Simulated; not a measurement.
# Ga2H2Sr, PBE: a self-consistent calculation at fixed positions

Program: an electronic-structure code (development build), plane waves with its own PAW datasets. The cell is strained, with displaced atoms. It was generated, and needn't be a real material.

## Input

Lengths are in Å, energies in eV and positions fractional. Keys for the starting density, mixing and convergence are left out.

```yaml
crystal:
  lattice:
    - [2.199917, 3.838452, -0.001203]
    - [-2.217985, 3.848883, -0.008114]
    - [0.007392, -0.005753, 4.708793]
  atoms:
    - { symbol: Ga, position: [0.343557, 0.313369, 0.469032] }
    - { symbol: Ga, position: [0.682185, 0.661141, 0.5331] }
    - { symbol: H, position: [0.339756, 0.333719, 0.100287] }
    - { symbol: H, position: [0.665032, 0.668677, 0.894178] }
    - { symbol: Sr, position: [0.98927, 0.005096, 0.009293] }
kpoints:
  mp_grid: { grid: [5, 5, 4], shift: [0.5, 0.5, 0.0] }
magnetization:
  spin_polarized: false
scf:
  occupations: { method: fermi_dirac }
  lower_state_search: "off"
hamiltonian:
  pseudopotentials: { kind: paw }
  xc: pbe
basis:
  ecutwfc: 420
```

## Result

- Free energy: -11144.0540 eV per cell, -2228.8108 eV per atom (its zero depends on the PAW datasets)
- Energy extrapolated to zero smearing: -11144.0504 eV per cell
- Valence electrons: 38
- k-points at the start of the run: 51
- Spin: not polarised

Electrons near each atom are the smooth valence density's integral over a sphere (radii in Å: Ga 1.40, H 0.66, Sr 1.40). The spheres may overlap, only waves up to 11 Å⁻¹ are summed, and the values aren't ionic charges.

| Atom | Electrons |
|---|---|
| Ga 1 | 12.19 |
| Ga 2 | 12.21 |
| H 3 | 0.66 |
| H 4 | 0.66 |
| Sr 5 | 8.02 |

Long-wave Fourier components of the smooth valence density, as its integral over the cell times exp(-iG·r), in electrons:

| h k l | d, Å | Re | Im |
|---|---|---|---|
| 0 0 1 | 4.709 | -13.4 | -0.24 |
| 1 1 0 | 3.844 | -6.21 | 0.24 |
| 0 1 0 | 3.838 | -4.33 | -0.94 |
| 1 0 0 | 3.823 | -4.90 | 1.22 |
| 1 1 -1 | 2.981 | 10.0 | 0.52 |
| 0 1 -1 | 2.981 | 16.1 | 1.11 |
| 1 1 1 | 2.974 | 17.5 | -0.20 |
| 1 0 1 | 2.970 | 8.65 | -0.43 |
| 0 1 1 | 2.969 | 8.15 | -0.07 |
| 1 0 -1 | 2.966 | 16.3 | -0.32 |
| 0 0 2 | 2.354 | 18.0 | -0.56 |
| 1 2 0 | 2.221 | 18.8 | 1.15 |
| 2 1 0 | 2.212 | 18.7 | -0.96 |
| 1 -1 0 | 2.209 | 18.5 | -2.10 |

This state isn't known to be the ground state.
